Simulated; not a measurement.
# Ge2Zn2C4, a composed functional: a self-consistent calculation at fixed positions

Program: an electronic-structure code (development build), plane waves with its own PAW datasets. The cell is a known structure type with other elements put in, at an estimated volume. It was generated, and needn't be a real material.

## Input

Lengths are in Å, energies in eV and positions fractional. Keys for the starting density, mixing and convergence are left out.

```yaml
crystal:
  lattice:
    - [0.0, 4.769422, 0.0]
    - [4.769422, 0.0, 0.0]
    - [2.384711, 2.384711, -4.699541]
  atoms:
    - { symbol: Ge, position: [0.5, 0.5, 0.0] }
    - { symbol: Ge, position: [0.25, 0.75, 0.5] }
    - { symbol: Zn, position: [0.0, 0.0, 0.0] }
    - { symbol: Zn, position: [0.75, 0.25, 0.5] }
    - { symbol: C, position: [0.375, 0.389, 0.75] }
    - { symbol: C, position: [0.611, 0.125, 0.25] }
    - { symbol: C, position: [0.875, 0.861, 0.75] }
    - { symbol: C, position: [0.139, 0.625, 0.25] }
kpoints:
  mp_grid: { grid: [4, 4, 4], shift: [0.0, 0.0, 0.5] }
magnetization:
  spin_polarized: false
scf:
  occupations: { method: fermi_dirac }
  lower_state_search: "off"
hamiltonian:
  pseudopotentials: { kind: paw }
  xc: { exchange: r2scan, correlation: pbe }
basis:
  ecutwfc: 500
```

## Result

- Free energy: -16253.4549 eV per cell, -2031.6819 eV per atom (its zero depends on the PAW datasets)
- Energy extrapolated to zero smearing: -16253.3960 eV per cell
- Valence electrons: 68
- k-points at the start of the run: 11
- Spin: not polarised

Electrons near each atom are the smooth valence density's integral over a sphere (radii in Å: Ge 1.40, Zn 1.40, C 1.06). The spheres may overlap, only waves up to 11 Å⁻¹ are summed, and the values aren't ionic charges.

| Atom | Electrons |
|---|---|
| Ge 1 | 13.49 |
| Ge 2 | 13.49 |
| Zn 3 | 11.61 |
| Zn 4 | 11.61 |
| C 5 | 3.72 |
| C 6 | 3.72 |
| C 7 | 3.72 |
| C 8 | 3.72 |

Long-wave Fourier components of the smooth valence density, as its integral over the cell times exp(-iG·r), in electrons:

| h k l | d, Å | Re | Im |
|---|---|---|---|
| 0 1 0 | 4.253 | -1.83 | 1.83 |
| 0 1 1 | 4.253 | -1.83 | -1.83 |
| 1 0 0 | 4.253 | -1.83 | -1.83 |
| 1 0 1 | 4.253 | -1.83 | 1.83 |
| 1 1 0 | 2.740 | 34.1 | 8.54 |
| 1 1 2 | 2.740 | 34.1 | -8.54 |
| 1 -1 1 | 2.740 | 34.1 | 8.54 |
| 1 -1 -1 | 2.740 | 34.1 | -8.54 |
| 0 1 2 | 2.619 | -0.89 | 0.89 |
| 0 1 -1 | 2.619 | -0.89 | -0.89 |
| 1 0 2 | 2.619 | -0.89 | -0.89 |
| 1 0 -1 | 2.619 | -0.89 | 0.89 |
| 0 2 1 | 2.385 | 24.6 | 0.00 |
| 2 0 1 | 2.385 | 24.6 | 0.00 |

This state isn't known to be the ground state.
